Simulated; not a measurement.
# Se6Al4, HSE06: a self-consistent calculation at fixed positions

Program: an electronic-structure code (development build), plane waves with its own PAW datasets. The cell matches entry 2310488 of the Crystallography Open Database, at 1.023 times its volume per atom.

## Input

Lengths are in Å, energies in eV and positions fractional. Keys for the starting density, mixing and convergence are left out.

```yaml
crystal:
  lattice:
    - [0.0, 6.780922, 0.0]
    - [5.884188, -3.390461, 0.0]
    - [3.809629, 0.0, -6.315306]
  atoms:
    - { symbol: Se, position: [0.75, 0.3334, 0.0] }
    - { symbol: Se, position: [0.5834, 0.3334, 0.5] }
    - { symbol: Se, position: [0.0833, 0.0, 0.0] }
    - { symbol: Se, position: [0.9167, 0.0, 0.5] }
    - { symbol: Se, position: [0.4166, 0.6666, 0.0] }
    - { symbol: Se, position: [0.25, 0.6666, 0.5] }
    - { symbol: Al, position: [0.4583, 0.0832, 0.875] }
    - { symbol: Al, position: [0.6249, 0.0832, 0.375] }
    - { symbol: Al, position: [0.125, 0.4166, 0.875] }
    - { symbol: Al, position: [0.2916, 0.4166, 0.375] }
kpoints:
  mp_grid: { grid: [2, 2, 2], shift: [0, 0, 0] }
magnetization:
  spin_polarized: false
scf:
  occupations: { method: fermi_dirac }
hamiltonian:
  pseudopotentials: { kind: paw }
  xc: hse06
basis:
  ecutwfc: 420
```

## Result

The hybrid ran on the mesh above. Its free energy and density were then corrected to a 3×4×3 mesh, by adding the change that a PBE run showed between the two meshes.

- Free energy: -34983.8189 eV per cell, -3498.3819 eV per atom (its zero depends on the PAW datasets)
- Valence electrons: 108
- k-points at the start of the run: 6
- Spin: not polarised

Electrons near each atom are the smooth valence density's integral over a sphere (radii in Å: Se 1.40, Al 1.40). The spheres may overlap, only waves up to 11 Å⁻¹ are summed, and the values aren't ionic charges.

| Atom | Electrons |
|---|---|
| Se 1 | 15.22 |
| Se 2 | 15.22 |
| Se 3 | 15.07 |
| Se 4 | 15.07 |
| Se 5 | 15.22 |
| Se 6 | 15.22 |
| Al 7 | 2.26 |
| Al 8 | 2.26 |
| Al 9 | 2.25 |
| Al 10 | 2.25 |

Long-wave Fourier components of the smooth valence density, as its integral over the cell times exp(-iG·r), in electrons:

| h k l | d, Å | Re | Im |
|---|---|---|---|
| 1 0 0 | 5.626 | -1.80 | -2.13 |
| 1 -1 0 | 5.626 | -1.80 | 2.13 |
| 0 1 0 | 5.038 | 0.31 | -3.06 |
| 1 0 1 | 4.973 | 1.46 | -0.21 |
| 1 -1 -1 | 4.973 | -1.46 | -0.21 |
| 1 0 -1 | 3.704 | -0.05 | -0.84 |
| 1 -1 1 | 3.704 | 0.05 | -0.84 |
| 0 1 2 | 3.658 | 1.61 | -0.02 |
| 1 1 1 | 3.395 | -0.02 | -36.8 |
| 1 -2 -1 | 3.395 | 0.02 | -36.8 |
| 2 -1 0 | 3.390 | 36.8 | 0.00 |
| 1 0 2 | 3.171 | 0.44 | -0.56 |
| 1 -1 -2 | 3.171 | 0.44 | 0.56 |
| 0 0 2 | 3.158 | 67.8 | 2.27 |

This state isn't known to be the ground state.
